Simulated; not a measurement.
# In2Te4Ag2, PBE: a self-consistent calculation at fixed positions

Program: an electronic-structure code (development build), plane waves with its own PAW datasets. The cell matches entry 1509412 of the Crystallography Open Database, at 1.032 times its volume per atom.

## Input

Lengths are in Å, energies in eV and positions fractional. Keys for the starting density, mixing and convergence are left out.

```yaml
crystal:
  lattice:
    - [0.0, 6.5362, 0.0]
    - [6.5362, 0.0, 0.0]
    - [3.2681, 3.2681, -6.383943]
  atoms:
    - { symbol: In, position: [0.5, 0.5, 0.0] }
    - { symbol: In, position: [0.25, 0.75, 0.5] }
    - { symbol: Te, position: [0.375, 0.3868, 0.75] }
    - { symbol: Te, position: [0.6132, 0.125, 0.25] }
    - { symbol: Te, position: [0.875, 0.8632, 0.75] }
    - { symbol: Te, position: [0.1368, 0.625, 0.25] }
    - { symbol: Ag, position: [0.0, 0.0, 0.0] }
    - { symbol: Ag, position: [0.75, 0.25, 0.5] }
kpoints:
  mp_grid: { grid: [3, 3, 3], shift: [0.0, 0.0, 0.0] }
magnetization:
  spin_polarized: false
scf:
  occupations: { method: fermi_dirac }
  lower_state_search: "off"
hamiltonian:
  pseudopotentials: { kind: paw }
  xc: pbe
basis:
  ecutwfc: 420
```

## Result

- Free energy: -54298.7061 eV per cell, -6787.3383 eV per atom (its zero depends on the PAW datasets)
- Energy extrapolated to zero smearing: -54298.7000 eV per cell
- Valence electrons: 128
- k-points at the start of the run: 6
- Spin: not polarised

Electrons near each atom are the smooth valence density's integral over a sphere (radii in Å: In 1.40, Te 1.40, Ag 1.40). The spheres may overlap, only waves up to 11 Å⁻¹ are summed, and the values aren't ionic charges.

| Atom | Electrons |
|---|---|
| In 1 | 11.50 |
| In 2 | 11.50 |
| Te 3 | 14.17 |
| Te 4 | 14.17 |
| Te 5 | 14.17 |
| Te 6 | 14.17 |
| Ag 7 | 17.99 |
| Ag 8 | 17.99 |

Long-wave Fourier components of the smooth valence density, as its integral over the cell times exp(-iG·r), in electrons:

| h k l | d, Å | Re | Im |
|---|---|---|---|
| 0 1 0 | 5.818 | 4.58 | -4.58 |
| 0 1 1 | 5.818 | 4.58 | 4.58 |
| 1 0 0 | 5.818 | 4.58 | 4.58 |
| 1 0 1 | 5.818 | 4.58 | -4.58 |
| 1 1 0 | 3.744 | 46.6 | 44.3 |
| 1 1 2 | 3.744 | 46.6 | -44.3 |
| 1 -1 1 | 3.744 | 46.6 | 44.3 |
| 1 -1 -1 | 3.744 | 46.6 | -44.3 |
| 0 1 2 | 3.567 | 6.70 | -6.70 |
| 0 1 -1 | 3.567 | 6.70 | 6.70 |
| 1 0 2 | 3.567 | 6.70 | 6.70 |
| 1 0 -1 | 3.567 | 6.70 | -6.70 |
| 0 2 1 | 3.268 | 2.84 | 0.00 |
| 2 0 1 | 3.268 | 2.84 | 0.00 |

This state isn't known to be the ground state.
